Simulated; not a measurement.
# K2Co2S4, PBE: a self-consistent calculation at fixed positions

Program: an electronic-structure code (development build), plane waves with its own PAW datasets. The cell is a known structure type with other elements put in, at an estimated volume. It was generated, and needn't be a real material.

## Input

Lengths are in Å, energies in eV and positions fractional. Keys for the starting density, mixing and convergence are left out.

```yaml
crystal:
  lattice:
    - [4.5149982, 0.0, 0.0]
    - [0.0, 4.5149982, 0.0]
    - [0.0, 0.0, 8.83824693]
  atoms:
    - { symbol: K, position: [0.25, 0.25, 0.6975] }
    - { symbol: K, position: [0.75, 0.75, 0.3025] }
    - { symbol: Co, position: [0.25, 0.25, 0.0933], spin: 3, spin_axis: [0.44721, 0.0, 0.89443] }
    - { symbol: Co, position: [0.75, 0.75, 0.9067], spin: 3, spin_axis: [0.44721, 0.0, -0.89443] }
    - { symbol: S, position: [0.25, 0.25, 0.3488] }
    - { symbol: S, position: [0.75, 0.75, 0.6512] }
    - { symbol: S, position: [0.75, 0.25, 0.0] }
    - { symbol: S, position: [0.25, 0.75, 0.0] }
kpoints:
  mp_grid: { grid: [4, 4, 2], shift: [0.5, 0.5, 0.0] }
magnetization:
  noncollinear: true
  spin_orbit: false
scf:
  occupations: { method: methfessel_paxton, width: 0.0977 }
hamiltonian:
  pseudopotentials: { kind: paw }
  xc: pbe
basis:
  ecutwfc: 420
```

## Result

- Free energy: -16940.0475 eV per cell, -2117.5059 eV per atom (its zero depends on the PAW datasets)
- Energy extrapolated to zero smearing: -16940.0467 eV per cell
- Valence electrons: 76
- k-points at the start of the run: 6
- Spin: spinor wavefunctions
- Total spin moment of the cell: about (0.0, 0.0, 0.0) μB

Electrons near each atom are the smooth valence density's integral over a sphere (radii in Å: K 1.40, Co 1.39, S 1.32). The spheres may overlap, only waves up to 11 Å⁻¹ are summed, and the values aren't ionic charges. The spin moments are the program's own, under a smooth weight round each atom that overlaps its neighbours', so an atom can show some of a neighbour's spin and they needn't add up to the total.

| Atom | Electrons | Spin moment (x, y, z), μB |
|---|---|---|
| K 1 | 7.86 | 0.00, 0.00, 0.00 |
| K 2 | 7.86 | 0.00, 0.00, 0.00 |
| Co 3 | 16.56 | 0.00, 0.00, 1.68 |
| Co 4 | 16.56 | 0.00, 0.00, -1.68 |
| S 5 | 5.19 | 0.00, 0.00, 0.34 |
| S 6 | 5.19 | 0.00, 0.00, -0.34 |
| S 7 | 5.34 | 0.00, 0.00, 0.00 |
| S 8 | 5.34 | 0.00, 0.00, 0.00 |

Long-wave Fourier components of the smooth valence density, as its integral over the cell times exp(-iG·r), in electrons:

| h k l | d, Å | Re | Im |
|---|---|---|---|
| 0 0 1 | 8.838 | 26.2 | 0.00 |
| 0 0 2 | 4.419 | 6.19 | 0.00 |
| 0 1 1 | 4.021 | -10.1 | 0.00 |
| 0 1 -1 | 4.021 | 10.1 | 0.00 |
| 1 0 1 | 4.021 | -10.1 | 0.00 |
| 1 0 -1 | 4.021 | 10.1 | 0.00 |
| 1 1 0 | 3.193 | -36.4 | 0.00 |
| 1 -1 0 | 3.193 | 36.4 | 0.00 |
| 0 1 2 | 3.158 | -24.7 | 0.00 |
| 0 1 -2 | 3.158 | 24.7 | 0.00 |
| 1 0 2 | 3.158 | -24.7 | 0.00 |
| 1 0 -2 | 3.158 | 24.7 | 0.00 |
| 1 1 1 | 3.003 | -9.32 | 0.00 |
| 1 1 -1 | 3.003 | -9.32 | 0.00 |

A later search on this cell and these settings reached a state 2.2 meV per atom lower, so the state above isn't the ground state.
